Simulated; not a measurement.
# Sb4V2, PBE: a self-consistent calculation at fixed positions

Program: an electronic-structure code (development build), plane waves with its own PAW datasets. The cell is a crystal's, with a point defect. It was generated, and needn't be a real material.

## Input

Lengths are in Å, energies in eV and positions fractional. Keys for the starting density, mixing and convergence are left out.

```yaml
crystal:
  lattice:
    - [-3.166601, 3.087986, 2.755952]
    - [3.146705, -3.301789, 2.981412]
    - [3.245495, 3.380683, -3.004545]
  atoms:
    - { symbol: Sb, position: [0.66286, 0.173533, 0.827261] }
    - { symbol: Sb, position: [0.121635, 0.284107, 0.469378] }
    - { symbol: Sb, position: [0.378967, 0.861769, 0.167298] }
    - { symbol: V, position: [0.796406, 0.596579, 0.455449], spin: 2.0 }
    - { symbol: Sb, position: [0.244285, 0.287204, 0.01106] }
    - { symbol: V, position: [0.757502, 0.77252, 0.023848], spin: 2.0 }
kpoints:
  mp_grid: { grid: [4, 4, 4], shift: [0.5, 0.5, 0.5] }
magnetization:
  spin_polarized: true
scf:
  occupations: { method: fermi_dirac, width: 0.0157 }
hamiltonian:
  pseudopotentials: { kind: paw }
  xc: pbe
basis:
  ecutwfc: 420
```

## Result

- Free energy: -31757.6422 eV per cell, -5292.9404 eV per atom (its zero depends on the PAW datasets)
- Energy extrapolated to zero smearing: -31757.6401 eV per cell
- Valence electrons: 86
- k-points at the start of the run: 32
- Spin: collinear
- Total spin moment of the cell: about 1.0 μB

Electrons near each atom are the smooth valence density's integral over a sphere (radii in Å: Sb 1.40, V 1.40). The spheres may overlap, only waves up to 11 Å⁻¹ are summed, and the values aren't ionic charges. The spin moments are the program's own, from other spheres that don't overlap.

| Atom | Electrons | Spin moment, μB |
|---|---|---|
| Sb 1 | 13.26 | -0.01 |
| Sb 2 | 13.35 | -0.02 |
| Sb 3 | 13.34 | -0.01 |
| V 4 | 11.98 | 1.77 |
| Sb 5 | 13.58 | -0.01 |
| V 6 | 12.48 | -0.84 |

Long-wave Fourier components of the smooth valence density, as its integral over the cell times exp(-iG·r), in electrons:

| h k l | d, Å | Re | Im |
|---|---|---|---|
| 0 0 1 | 4.597 | 11.7 | -7.41 |
| 1 -1 0 | 4.487 | 7.86 | 4.39 |
| 0 1 -1 | 4.453 | -1.26 | 3.03 |
| 1 0 -1 | 4.276 | -3.49 | -1.56 |
| 0 1 0 | 4.252 | 0.48 | -7.22 |
| 1 0 0 | 4.131 | -2.01 | 2.95 |
| 1 -1 1 | 3.227 | 2.20 | -0.23 |
| 1 -1 -1 | 3.195 | 0.38 | 7.55 |
| 1 1 -1 | 2.862 | 14.8 | 3.57 |
| 0 1 -2 | 2.671 | -25.3 | 2.21 |
| 1 0 -2 | 2.622 | 23.7 | -5.45 |
| 1 -2 1 | 2.621 | 20.5 | -3.23 |
| 1 -2 0 | 2.571 | -22.5 | 5.98 |
| 0 1 1 | 2.541 | 22.1 | 3.57 |

This state isn't known to be the ground state.
